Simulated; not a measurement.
# HoCd, PBE: a self-consistent calculation at fixed positions

Program: an electronic-structure code (development build), plane waves with its own PAW datasets. The cell is a known structure type with other elements put in, then strained and with its atoms displaced. It was generated, and needn't be a real material.

## Input

Lengths are in Å, energies in eV and positions fractional. Keys for the starting density, mixing and convergence are left out.

```yaml
crystal:
  lattice:
    - [3.600686, 0.046115, 0.045684]
    - [0.046115, 3.601647, 0.000295]
    - [0.045684, 0.000295, 3.634406]
  atoms:
    - { symbol: Ho, position: [0.419252, 0.452981, 0.519606] }
    - { symbol: Cd, position: [0.914403, 0.962004, 0.949129] }
kpoints:
  mp_grid: { grid: [5, 5, 5], shift: [0.0, 0.5, 0.5] }
magnetization:
  spin_polarized: false
scf:
  occupations: { method: fermi_dirac }
  lower_state_search: "off"
hamiltonian:
  pseudopotentials: { kind: paw }
  xc: pbe
basis:
  ecutwfc: 420
```

## Result

- Free energy: -19571.9393 eV per cell, -9785.9697 eV per atom (its zero depends on the PAW datasets)
- Energy extrapolated to zero smearing: -19571.6062 eV per cell
- Valence electrons: 41
- k-points at the start of the run: 63
- Spin: not polarised

Electrons near each atom are the smooth valence density's integral over a sphere (radii in Å: Ho 1.40, Cd 1.40). The spheres may overlap, only waves up to 11 Å⁻¹ are summed, and the values aren't ionic charges.

| Atom | Electrons |
|---|---|
| Ho 1 | 19.02 |
| Cd 2 | 18.93 |

Long-wave Fourier components of the smooth valence density, as its integral over the cell times exp(-iG·r), in electrons:

| h k l | d, Å | Re | Im |
|---|---|---|---|
| 0 0 1 | 3.634 | -0.79 | 6.64 |
| 0 1 0 | 3.601 | 0.10 | -0.86 |
| 1 0 0 | 3.599 | -0.34 | 0.34 |
| 1 0 1 | 2.590 | 19.1 | 13.6 |
| 1 1 0 | 2.579 | 17.0 | 17.1 |
| 0 1 -1 | 2.558 | 22.9 | 3.94 |
| 0 1 1 | 2.557 | 21.9 | 8.36 |
| 1 0 -1 | 2.525 | 21.1 | 9.57 |
| 1 -1 0 | 2.514 | 22.8 | 5.94 |
| 1 1 1 | 2.121 | -3.44 | 2.33 |
| 1 1 -1 | 2.085 | 2.64 | -3.74 |
| 1 -1 1 | 2.085 | -2.11 | 4.69 |
| 1 -1 -1 | 2.050 | 0.18 | -3.42 |
| 0 0 2 | 1.817 | 14.5 | 2.80 |

This state isn't known to be the ground state.
